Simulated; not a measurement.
# AgNaCs4O8, PBE: a self-consistent calculation at fixed positions

Program: an electronic-structure code (development build), plane waves with its own PAW datasets. The cell is a known structure type with other elements put in, then strained and with its atoms displaced. It was generated, and needn't be a real material.

## Input

Lengths are in Å, energies in eV and positions fractional. Keys for the starting density, mixing and convergence are left out.

```yaml
crystal:
  lattice:
    - [0.169412, 6.285317, -0.03462]
    - [6.37809, 0.169412, 0.091468]
    - [3.155225, 3.272226, -7.865467]
  atoms:
    - { symbol: Ag, position: [0.009443, 0.004369, 0.993511] }
    - { symbol: Na, position: [0.500615, 0.511653, 0.995509] }
    - { symbol: Cs, position: [0.621739, 0.118368, 0.754713] }
    - { symbol: Cs, position: [0.124092, 0.622069, 0.761086] }
    - { symbol: Cs, position: [0.388854, 0.88078, 0.2443] }
    - { symbol: Cs, position: [0.879286, 0.375163, 0.239499] }
    - { symbol: O, position: [0.354386, 0.344888, 0.300851] }
    - { symbol: O, position: [0.660571, 0.656167, 0.70083] }
    - { symbol: O, position: [0.260746, 0.250859, 0.486006] }
    - { symbol: O, position: [0.745598, 0.731003, 0.520213] }
    - { symbol: O, position: [0.225785, 0.241905, 0.998694] }
    - { symbol: O, position: [0.235246, 0.763093, 0.995119] }
    - { symbol: O, position: [0.763204, 0.758577, 0.004737] }
    - { symbol: O, position: [0.755381, 0.23, 0.005009] }
kpoints:
  mp_grid: { grid: [3, 3, 3], shift: [0.0, 0.0, 0.5] }
magnetization:
  spin_polarized: false
scf:
  occupations: { method: fermi_dirac }
  lower_state_search: "off"
hamiltonian:
  pseudopotentials: { kind: paw }
  xc: pbe
basis:
  ecutwfc: 420
```

## Result

- Free energy: -36288.8145 eV per cell, -2592.0582 eV per atom (its zero depends on the PAW datasets)
- Energy extrapolated to zero smearing: -36288.4232 eV per cell
- Valence electrons: 112
- k-points at the start of the run: 14
- Spin: not polarised

Electrons near each atom are the smooth valence density's integral over a sphere (radii in Å: Ag 1.40, Na 1.40, Cs 1.40, O 0.95). The spheres may overlap, only waves up to 11 Å⁻¹ are summed, and the values aren't ionic charges.

| Atom | Electrons |
|---|---|
| Ag 1 | 18.14 |
| Na 2 | 8.41 |
| Cs 3 | 6.71 |
| Cs 4 | 6.72 |
| Cs 5 | 6.71 |
| Cs 6 | 6.72 |
| O 7 | 5.50 |
| O 8 | 5.55 |
| O 9 | 5.46 |
| O 10 | 5.51 |
| O 11 | 5.47 |
| O 12 | 5.49 |
| O 13 | 5.45 |
| O 14 | 5.46 |

Long-wave Fourier components of the smooth valence density, as its integral over the cell times exp(-iG·r), in electrons:

| h k l | d, Å | Re | Im |
|---|---|---|---|
| 0 0 1 | 7.891 | 36.1 | 1.06 |
| 0 1 0 | 5.968 | 3.81 | 0.07 |
| 1 0 1 | 5.859 | 4.56 | 0.11 |
| 0 1 1 | 5.846 | 2.36 | 0.64 |
| 1 0 0 | 5.809 | 3.46 | -0.37 |
| 1 1 1 | 4.596 | 22.5 | -0.84 |
| 1 -1 0 | 4.356 | 22.7 | -0.34 |
| 0 1 -1 | 4.117 | 20.6 | 0.01 |
| 1 0 2 | 4.057 | 22.3 | -0.75 |
| 1 0 -1 | 4.008 | 19.7 | -1.73 |
| 0 1 2 | 3.998 | 18.9 | 0.77 |
| 1 1 0 | 3.993 | 7.40 | -1.82 |
| 1 1 2 | 3.950 | 8.92 | 0.35 |
| 0 0 2 | 3.946 | 25.8 | 1.08 |

This state isn't known to be the ground state.
